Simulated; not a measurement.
# Ho2C4, PBE: a self-consistent calculation at fixed positions

Program: an electronic-structure code (development build), plane waves with its own PAW datasets. The cell matches entry 1528325 of the Crystallography Open Database, at 0.982 times its volume per atom.

## Input

Lengths are in Å, energies in eV and positions fractional. Keys for the starting density, mixing and convergence are left out.

```yaml
crystal:
  lattice:
    - [0.0, 3.61141389, 0.0]
    - [1.80570694, -1.80570694, 3.04778282]
    - [-3.61141389, 0.0, 6.09556564]
  atoms:
    - { symbol: Ho, position: [0.0, 0.0, 0.0] }
    - { symbol: Ho, position: [0.5, 0.0, 0.5] }
    - { symbol: C, position: [0.19785, 0.3957, 0.19785] }
    - { symbol: C, position: [0.69785, 0.3957, 0.69785] }
    - { symbol: C, position: [0.30215, 0.6043, 0.30215] }
    - { symbol: C, position: [0.80215, 0.6043, 0.80215] }
kpoints:
  mp_grid: { grid: [6, 6, 3], shift: [0.0, 0.0, 0.0] }
magnetization:
  spin_polarized: true
scf:
  occupations: { method: gaussian, width: 0.0347 }
hamiltonian:
  pseudopotentials: { kind: paw }
  xc: pbe
basis:
  ecutwfc: 420
```

## Result

- Free energy: -23643.2420 eV per cell, -3940.5403 eV per atom (its zero depends on the PAW datasets)
- Energy extrapolated to zero smearing: -23643.2401 eV per cell
- Valence electrons: 58
- k-points at the start of the run: 34
- Spin: collinear
- Total spin moment of the cell: about 7.3 μB

Electrons near each atom are the smooth valence density's integral over a sphere (radii in Å: Ho 1.40, C 1.06). The spheres may overlap, only waves up to 11 Å⁻¹ are summed, and the values aren't ionic charges. The spin moments are the program's own, from other spheres that don't overlap.

| Atom | Electrons | Spin moment, μB |
|---|---|---|
| Ho 1 | 18.96 | 3.64 |
| Ho 2 | 18.96 | 3.64 |
| C 3 | 4.32 | 0.00 |
| C 4 | 4.32 | 0.00 |
| C 5 | 4.32 | 0.00 |
| C 6 | 4.32 | 0.00 |

Long-wave Fourier components of the smooth valence density, as its integral over the cell times exp(-iG·r), in electrons:

| h k l | d, Å | Re | Im |
|---|---|---|---|
| 1 -1 -1 | 3.107 | 19.9 | 0.00 |
| 1 0 1 | 3.107 | 19.9 | 0.00 |
| 0 0 2 | 3.107 | 19.9 | 0.00 |
| 0 1 0 | 3.107 | 19.9 | 0.00 |
| 0 1 2 | 3.048 | 29.3 | 0.00 |
| 1 0 -1 | 2.554 | 31.9 | 0.00 |
| 1 -1 1 | 2.554 | 31.9 | 0.00 |
| 1 0 3 | 1.957 | 19.4 | 0.00 |
| 1 -1 -3 | 1.957 | 19.4 | 0.00 |
| 1 1 1 | 1.957 | 19.4 | 0.00 |
| 1 -2 -1 | 1.957 | 19.4 | 0.00 |
| 2 -1 0 | 1.806 | 20.2 | 0.00 |
| 0 1 -2 | 1.806 | 20.2 | 0.00 |
| 0 1 4 | 1.771 | 16.9 | 0.00 |

This state isn't known to be the ground state. An open f shell has many self-consistent states, and a run often ends in a higher one.
